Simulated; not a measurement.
# Ge4Se4, r2SCAN0: a self-consistent calculation at fixed positions

Program: an electronic-structure code (development build), plane waves with its own PAW datasets. The cell is strained, with displaced atoms. It was generated, and needn't be a real material.

## Input

Lengths are in Å, energies in eV and positions fractional. Keys for the starting density, mixing and convergence are left out.

```yaml
crystal:
  lattice:
    - [4.352049, -0.002774, 0.064609]
    - [-0.006821, 10.180373, -0.010693]
    - [0.056533, -0.003805, 3.767706]
  atoms:
    - { symbol: Ge, position: [0.122187, 0.121515, 0.254338] }
    - { symbol: Ge, position: [0.891891, 0.877603, 0.739796] }
    - { symbol: Ge, position: [0.607272, 0.376106, 0.746745] }
    - { symbol: Ge, position: [0.387968, 0.622251, 0.256185] }
    - { symbol: Se, position: [0.49922, 0.855147, 0.23899] }
    - { symbol: Se, position: [0.496951, 0.143101, 0.758725] }
    - { symbol: Se, position: [0.013745, 0.641854, 0.736327] }
    - { symbol: Se, position: [0.993814, 0.347264, 0.251684] }
kpoints:
  mp_grid: { grid: [3, 1, 3], shift: [0, 0, 0] }
magnetization:
  spin_polarized: false
scf:
  occupations: { method: methfessel_paxton, width: 0.0691 }
hamiltonian:
  pseudopotentials: { kind: paw }
  xc: r2scan0
basis:
  ecutwfc: 500
```

## Result

The hybrid ran on the mesh above. Its free energy and density were then corrected to a 4×2×5 mesh, by adding the change that an r2SCAN run showed between the two meshes.

- Free energy: -39118.1921 eV per cell, -4889.7740 eV per atom (its zero depends on the PAW datasets)
- Valence electrons: 120
- k-points at the start of the run: 5
- Spin: not polarised

Electrons near each atom are the smooth valence density's integral over a sphere (radii in Å: Ge 1.40, Se 1.40). The spheres may overlap, only waves up to 11 Å⁻¹ are summed, and the values aren't ionic charges.

| Atom | Electrons |
|---|---|
| Ge 1 | 12.89 |
| Ge 2 | 12.76 |
| Ge 3 | 12.79 |
| Ge 4 | 12.83 |
| Se 5 | 15.19 |
| Se 6 | 15.20 |
| Se 7 | 15.19 |
| Se 8 | 15.20 |

Long-wave Fourier components of the smooth valence density, as the integral over the cell of the density times exp(-iG·r), in electrons:

| h k l | d, Å | Re | Im |
|---|---|---|---|
| 0 1 0 | 10.180 | 0.65 | -0.57 |
| 0 2 0 | 5.090 | -12.4 | -0.59 |
| 1 0 0 | 4.351 | -0.57 | -1.95 |
| 1 -1 0 | 4.002 | -7.45 | -0.14 |
| 1 1 0 | 3.999 | -5.87 | -0.09 |
| 0 0 1 | 3.766 | -1.27 | -0.07 |
| 0 1 -1 | 3.535 | 1.54 | -0.45 |
| 0 1 1 | 3.530 | 1.17 | -1.46 |
| 0 3 0 | 3.393 | 0.77 | 1.98 |
| 1 -2 0 | 3.309 | 27.0 | -0.17 |
| 1 2 0 | 3.305 | -28.3 | -0.08 |
| 0 2 -1 | 3.031 | -3.80 | -0.57 |
| 0 2 1 | 3.025 | 3.51 | 2.13 |
| 1 0 1 | 2.891 | -25.4 | 0.24 |

This state isn't known to be the ground state.
